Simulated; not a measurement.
# Zn2H2Si2, PBE0: a self-consistent calculation at fixed positions

Program: an electronic-structure code (development build), plane waves with its own PAW datasets. The cell is a known structure type with other elements put in, at an estimated volume. It was generated, and needn't be a real material.

## Input

Lengths are in Å, energies in eV and positions fractional. Keys for the starting density, mixing and convergence are left out.

```yaml
crystal:
  lattice:
    - [3.658149, 0.0, 0.0]
    - [-1.829074, 3.168051, 0.0]
    - [0.0, 0.0, 5.908449]
  atoms:
    - { symbol: Zn, position: [0.0, 0.0, 0.5] }
    - { symbol: H, position: [0.6667, 0.3333, 0.2158] }
    - { symbol: H, position: [0.6666, 0.3333, 0.7842] }
    - { symbol: Zn, position: [0.0, 0.0, 0.0] }
    - { symbol: Si, position: [0.3333, 0.6667, 0.297] }
    - { symbol: Si, position: [0.3334, 0.6667, 0.703] }
kpoints:
  mp_grid: { grid: [4, 4, 2], shift: [0, 0, 0] }
magnetization:
  spin_polarized: false
scf:
  occupations: { method: fermi_dirac, width: 0.013 }
hamiltonian:
  pseudopotentials: { kind: paw }
  xc: pbe0
basis:
  ecutwfc: 420
```

## Result

The hybrid ran on the mesh above. Its free energy and density were then corrected to a 6×6×3 mesh, by adding the change that a PBE run showed between the two meshes.

- Free energy: -7938.0291 eV per cell, -1323.0049 eV per atom (its zero depends on the PAW datasets)
- Valence electrons: 34
- k-points at the start of the run: 14
- Spin: not polarised

Electrons near each atom are the smooth valence density's integral over a sphere (radii in Å: Zn 1.40, H 0.66, Si 1.40). The spheres may overlap, only waves up to 11 Å⁻¹ are summed, and the values aren't ionic charges.

| Atom | Electrons |
|---|---|
| Zn 1 | 11.77 |
| H 2 | 0.54 |
| H 3 | 0.54 |
| Zn 4 | 11.11 |
| Si 5 | 3.42 |
| Si 6 | 3.42 |

Long-wave Fourier components of the smooth valence density, as its integral over the cell times exp(-iG·r), in electrons:

| h k l | d, Å | Re | Im |
|---|---|---|---|
| 0 0 1 | 5.908 | -1.35 | 0.00 |
| 0 1 0 | 3.168 | 15.5 | 0.94 |
| 1 -1 0 | 3.168 | 15.5 | 0.93 |
| 1 0 0 | 3.168 | 15.5 | -0.93 |
| 0 0 2 | 2.954 | 14.0 | 0.00 |
| 0 1 1 | 2.792 | 0.12 | -0.66 |
| 0 1 -1 | 2.792 | 0.12 | -0.66 |
| 1 0 1 | 2.792 | 0.11 | 0.65 |
| 1 0 -1 | 2.792 | 0.11 | 0.66 |
| 1 -1 1 | 2.792 | 0.11 | -0.65 |
| 1 -1 -1 | 2.792 | 0.11 | -0.66 |
| 0 1 2 | 2.161 | 14.1 | 0.54 |
| 0 1 -2 | 2.161 | 14.1 | 0.54 |
| 1 -1 2 | 2.161 | 14.1 | 0.54 |

This state isn't known to be the ground state.
